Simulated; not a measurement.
# TiO4, r2SCAN: a self-consistent calculation at fixed positions

Program: an electronic-structure code (development build), plane waves with its own PAW datasets. The system is an isolated atom, molecule or cluster in a periodic box.

## Input

Lengths are in Å, energies in eV and positions fractional. Keys for the starting density, mixing and convergence are left out.

```yaml
crystal:
  lattice:
    - [12.725303, 0.0, 0.0]
    - [0.0, 12.725303, 0.0]
    - [0.0, 0.0, 12.725303]
  atoms:
    - { symbol: Ti, position: [0.5, 0.5, 0.5], spin: 1 }
    - { symbol: O, position: [0.584425376, 0.584425376, 0.584425376] }
    - { symbol: O, position: [0.584425376, 0.415574624, 0.415574624] }
    - { symbol: O, position: [0.415574624, 0.584425376, 0.415574624] }
    - { symbol: O, position: [0.415574624, 0.415574624, 0.584425376] }
kpoints:
  mp_grid: { grid: [1, 1, 1], shift: [0.0, 0.0, 0.0] }
magnetization:
  spin_polarized: true
scf:
  occupations: { method: fermi_dirac }
hamiltonian:
  pseudopotentials: { kind: paw }
  xc: r2scan
basis:
  ecutwfc: 500
```

## Result

- Free energy: -4770.1984 eV per cell, -954.0397 eV per atom (its zero depends on the PAW datasets)
- Energy extrapolated to zero smearing: -4770.1947 eV per cell
- Valence electrons: 36
- k-points at the start of the run: 1 (the crystal's symmetry wasn't imposed)
- Spin: collinear
- Total spin moment of the cell: about -4.0 μB

Electrons near each atom are the smooth valence density's integral over a sphere (radii in Å: Ti 1.40, O 0.95). The spheres may overlap, only waves up to 11 Å⁻¹ are summed, and the values aren't ionic charges. The spin moments are the program's own, from other spheres that don't overlap.

| Atom | Electrons | Spin moment, μB |
|---|---|---|
| Ti 1 | 12.08 | 0.21 |
| O 2 | 5.37 | -0.87 |
| O 3 | 5.37 | -0.87 |
| O 4 | 5.37 | -0.87 |
| O 5 | 5.37 | -0.87 |

Long-wave Fourier components of the smooth valence density, as its integral over the cell times exp(-iG·r), in electrons:

| h k l | d, Å | Re | Im |
|---|---|---|---|
| 0 0 1 | 12.725 | -31.8 | 0.00 |
| 0 1 0 | 12.725 | -31.8 | 0.00 |
| 1 0 0 | 12.725 | -31.8 | 0.00 |
| 0 1 1 | 8.998 | 28.2 | 0.00 |
| 0 1 -1 | 8.998 | 28.2 | 0.00 |
| 1 0 1 | 8.998 | 28.2 | 0.01 |
| 1 0 -1 | 8.998 | 28.2 | 0.01 |
| 1 1 0 | 8.998 | 28.2 | -0.01 |
| 1 -1 0 | 8.998 | 28.2 | -0.01 |
| 1 1 1 | 7.347 | -25.2 | -3.07 |
| 1 1 -1 | 7.347 | -25.2 | 3.07 |
| 1 -1 1 | 7.347 | -25.2 | 3.07 |
| 1 -1 -1 | 7.347 | -25.2 | -3.07 |
| 0 0 2 | 6.363 | 21.1 | 0.00 |

This state isn't known to be the ground state.
